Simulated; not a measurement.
# Bi4Pb2CdS9, r2SCAN: a self-consistent calculation at fixed positions

Program: an electronic-structure code (development build), plane waves with its own PAW datasets. The cell is strained, with displaced atoms. It was generated, and needn't be a real material.

## Input

Lengths are in Å, energies in eV and positions fractional. Keys for the starting density, mixing and convergence are left out.

```yaml
crystal:
  lattice:
    - [-0.018245, 3.990684, 0.062165]
    - [6.769694, -2.025263, 0.039176]
    - [2.509731, -0.243157, -14.853673]
  atoms:
    - { symbol: Bi, position: [0.746363, 0.472161, 0.86519] }
    - { symbol: Bi, position: [0.254881, 0.474569, 0.12794] }
    - { symbol: Bi, position: [0.359654, 0.710385, 0.557868] }
    - { symbol: Bi, position: [0.621416, 0.303899, 0.432796] }
    - { symbol: Pb, position: [0.982837, 0.103565, 0.696747] }
    - { symbol: Pb, position: [0.972402, 0.941411, 0.323883] }
    - { symbol: Cd, position: [0.990334, 0.985103, 0.00419] }
    - { symbol: S, position: [0.647938, 0.246066, 0.03801] }
    - { symbol: S, position: [0.360542, 0.727756, 0.967052] }
    - { symbol: S, position: [0.061726, 0.218755, 0.848592] }
    - { symbol: S, position: [0.911356, 0.748995, 0.185075] }
    - { symbol: S, position: [0.992369, 0.004204, 0.518404] }
    - { symbol: S, position: [0.650577, 0.395444, 0.630666] }
    - { symbol: S, position: [0.339665, 0.596472, 0.383955] }
    - { symbol: S, position: [0.46256, 0.778972, 0.732707] }
    - { symbol: S, position: [0.63748, 0.19461, 0.259864] }
kpoints:
  mp_grid: { grid: [5, 3, 2], shift: [0.0, 0.0, 0.0] }
magnetization:
  spin_polarized: false
scf:
  occupations: { method: fermi_dirac }
  lower_state_search: "off"
hamiltonian:
  pseudopotentials: { kind: paw }
  xc: r2scan
basis:
  ecutwfc: 500
```

## Result

- Free energy: -89912.3965 eV per cell, -5619.5248 eV per atom (its zero depends on the PAW datasets)
- Energy extrapolated to zero smearing: -89912.3898 eV per cell
- Valence electrons: 162
- k-points at the start of the run: 16
- Spin: not polarised

Electrons near each atom are the smooth valence density's integral over a sphere (radii in Å: Bi 1.40, Pb 1.40, Cd 1.40, S 1.32). The spheres may overlap, only waves up to 11 Å⁻¹ are summed, and the values aren't ionic charges.

| Atom | Electrons |
|---|---|
| Bi 1 | 12.59 |
| Bi 2 | 12.52 |
| Bi 3 | 12.61 |
| Bi 4 | 12.60 |
| Pb 5 | 12.01 |
| Pb 6 | 11.99 |
| Cd 7 | 18.56 |
| S 8 | 5.26 |
| S 9 | 5.23 |
| S 10 | 5.45 |
| S 11 | 5.23 |
| S 12 | 5.32 |
| S 13 | 5.22 |
| S 14 | 5.26 |
| S 15 | 5.26 |
| S 16 | 5.28 |

Long-wave Fourier components of the smooth valence density, as its integral over the cell times exp(-iG·r), in electrons:

| h k l | d, Å | Re | Im |
|---|---|---|---|
| 0 0 1 | 14.873 | 3.95 | 0.06 |
| 0 0 2 | 7.437 | 16.9 | 1.22 |
| 0 1 0 | 6.678 | 6.15 | -5.05 |
| 0 1 1 | 6.482 | 2.96 | -3.18 |
| 0 1 -1 | 5.765 | -1.81 | -1.24 |
| 0 1 2 | 5.406 | 10.9 | 4.88 |
| 0 0 3 | 4.958 | 12.7 | -3.76 |
| 0 1 -2 | 4.623 | -5.22 | 3.84 |
| 0 1 3 | 4.316 | 24.9 | 1.91 |
| 1 -1 0 | 3.826 | 18.6 | 5.80 |
| 1 0 0 | 3.818 | 15.4 | 5.35 |
| 1 -1 -1 | 3.774 | 17.8 | 2.02 |
| 0 0 4 | 3.718 | 0.32 | -1.55 |
| 0 1 -3 | 3.713 | 53.1 | 0.60 |

This state isn't known to be the ground state.
